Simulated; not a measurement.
# Cr4S8Cd2, r2SCAN: a self-consistent calculation at fixed positions

Program: an electronic-structure code (development build), plane waves with its own PAW datasets. The cell is strained, with displaced atoms. It was generated, and needn't be a real material.

## Input

Lengths are in Å, energies in eV and positions fractional. Keys for the starting density, mixing and convergence are left out.

```yaml
crystal:
  lattice:
    - [0.12145, 5.020324, 5.116413]
    - [5.172847, 0.114554, 5.123309]
    - [5.255726, 5.110099, 0.031676]
  atoms:
    - { symbol: Cr, position: [0.641828, 0.561132, 0.622193] }
    - { symbol: Cr, position: [0.158857, 0.592093, 0.629632] }
    - { symbol: Cr, position: [0.6211, 0.625172, 0.088893] }
    - { symbol: Cr, position: [0.594871, 0.123991, 0.646262] }
    - { symbol: S, position: [0.350804, 0.414273, 0.368973] }
    - { symbol: S, position: [0.442475, 0.878597, 0.834393] }
    - { symbol: S, position: [0.440297, 0.366831, 0.858505] }
    - { symbol: S, position: [0.88526, 0.414715, 0.849698] }
    - { symbol: S, position: [0.868337, 0.342422, 0.405544] }
    - { symbol: S, position: [0.893939, 0.826633, 0.844782] }
    - { symbol: S, position: [0.415367, 0.801992, 0.365463] }
    - { symbol: S, position: [0.900197, 0.856824, 0.455687] }
    - { symbol: Cd, position: [0.055337, 0.917806, 0.005609] }
    - { symbol: Cd, position: [0.212922, 0.22976, 0.257846] }
kpoints:
  mp_grid: { grid: [3, 3, 3], shift: [0.0, 0.0, 0.5] }
magnetization:
  spin_polarized: false
scf:
  occupations: { method: fermi_dirac }
  lower_state_search: "off"
hamiltonian:
  pseudopotentials: { kind: paw }
  xc: r2scan
basis:
  ecutwfc: 500
```

## Result

- Free energy: -37315.5859 eV per cell, -2665.3990 eV per atom (its zero depends on the PAW datasets)
- Energy extrapolated to zero smearing: -37315.2768 eV per cell
- Valence electrons: 144
- k-points at the start of the run: 14
- Spin: not polarised

Electrons near each atom are the smooth valence density's integral over a sphere (radii in Å: Cr 1.40, S 1.32, Cd 1.40). The spheres may overlap, only waves up to 11 Å⁻¹ are summed, and the values aren't ionic charges.

| Atom | Electrons |
|---|---|
| Cr 1 | 13.64 |
| Cr 2 | 13.74 |
| Cr 3 | 13.49 |
| Cr 4 | 13.60 |
| S 5 | 5.40 |
| S 6 | 5.75 |
| S 7 | 5.64 |
| S 8 | 5.43 |
| S 9 | 5.83 |
| S 10 | 5.45 |
| S 11 | 5.46 |
| S 12 | 5.41 |
| Cd 13 | 18.76 |
| Cd 14 | 19.21 |

Long-wave Fourier components of the smooth valence density, as its integral over the cell times exp(-iG·r), in electrons:

| h k l | d, Å | Re | Im |
|---|---|---|---|
| 1 1 1 | 5.977 | -10.6 | -2.71 |
| 0 0 1 | 5.928 | -1.77 | 7.21 |
| 0 1 0 | 5.799 | -7.96 | 6.01 |
| 1 0 0 | 5.790 | -0.89 | -5.75 |
| 0 1 1 | 5.150 | 2.45 | 7.66 |
| 1 1 0 | 5.104 | 2.42 | -2.32 |
| 1 0 1 | 5.005 | -7.69 | -8.90 |
| 1 1 2 | 3.664 | 33.3 | -1.71 |
| 1 2 1 | 3.639 | 29.1 | 8.05 |
| 1 0 -1 | 3.612 | 29.3 | 5.03 |
| 2 1 1 | 3.582 | 26.1 | 5.81 |
| 0 1 -1 | 3.565 | 27.1 | 15.7 |
| 1 -1 0 | 3.519 | 24.0 | -11.1 |
| 1 2 2 | 3.138 | 33.6 | -7.53 |

This state isn't known to be the ground state.
